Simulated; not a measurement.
# Cs2BiNaF6, PBE: a self-consistent calculation at fixed positions

Program: an electronic-structure code (development build), plane waves with its own PAW datasets. The cell is a known structure type with other elements put in, then strained and with its atoms displaced. It was generated, and needn't be a real material.

## Input

Lengths are in Å, energies in eV and positions fractional. Keys for the starting density, mixing and convergence are left out.

```yaml
crystal:
  lattice:
    - [0.013513, 4.453969, 4.550415]
    - [4.292324, 0.067499, 4.496428]
    - [4.359362, 4.46702, 0.000461]
  atoms:
    - { symbol: Cs, position: [0.215095, 0.233422, 0.280226] }
    - { symbol: Cs, position: [0.77116, 0.74403, 0.77378] }
    - { symbol: Bi, position: [0.052513, 0.009802, 0.968309] }
    - { symbol: Na, position: [0.470123, 0.494696, 0.537179] }
    - { symbol: F, position: [0.746631, 0.210168, 0.246861] }
    - { symbol: F, position: [0.238058, 0.760497, 0.251417] }
    - { symbol: F, position: [0.230455, 0.751098, 0.785014] }
    - { symbol: F, position: [0.725296, 0.244056, 0.744245] }
    - { symbol: F, position: [0.212508, 0.244456, 0.788386] }
    - { symbol: F, position: [0.765337, 0.755409, 0.251029] }
kpoints:
  mp_grid: { grid: [4, 4, 4], shift: [0.0, 0.0, 0.0] }
magnetization:
  spin_polarized: false
scf:
  occupations: { method: tetrahedron }
  lower_state_search: "off"
hamiltonian:
  pseudopotentials: { kind: paw }
  xc: pbe
total_charge: 1
basis:
  ecutwfc: 420
```

## Result

- Free energy: -30086.5084 eV per cell, -3008.6508 eV per atom (its zero depends on the PAW datasets)
- Valence electrons: 83
- k-points at the start of the run: 36
- Spin: not polarised

Electrons near each atom are the smooth valence density's integral over a sphere (radii in Å: Cs 1.40, Bi 1.40, Na 1.40, F 0.96). The spheres may overlap, only waves up to 11 Å⁻¹ are summed, and the values aren't ionic charges.

| Atom | Electrons |
|---|---|
| Cs 1 | 6.69 |
| Cs 2 | 6.69 |
| Bi 3 | 13.32 |
| Na 4 | 8.48 |
| F 5 | 6.66 |
| F 6 | 6.69 |
| F 7 | 6.75 |
| F 8 | 6.65 |
| F 9 | 6.85 |
| F 10 | 6.62 |

Long-wave Fourier components of the smooth valence density, as its integral over the cell times exp(-iG·r), in electrons:

| h k l | d, Å | Re | Im |
|---|---|---|---|
| 0 0 1 | 5.137 | 6.02 | 3.56 |
| 1 1 1 | 5.136 | 3.23 | -1.72 |
| 1 0 0 | 5.113 | 7.36 | -4.54 |
| 0 1 0 | 5.032 | 6.58 | -0.69 |
| 1 1 0 | 4.523 | 19.5 | -0.67 |
| 1 0 1 | 4.426 | 20.3 | -3.08 |
| 0 1 1 | 4.318 | 20.3 | -0.91 |
| 2 1 1 | 3.183 | 9.29 | -3.86 |
| 0 1 -1 | 3.144 | 9.42 | 2.69 |
| 1 0 -1 | 3.143 | 9.23 | -2.77 |
| 1 1 2 | 3.120 | 10.2 | -6.37 |
| 1 2 1 | 3.104 | 10.4 | -2.31 |
| 1 -1 0 | 3.063 | 9.55 | -1.40 |
| 2 1 0 | 2.724 | -7.65 | -8.36 |

This state isn't known to be the ground state.
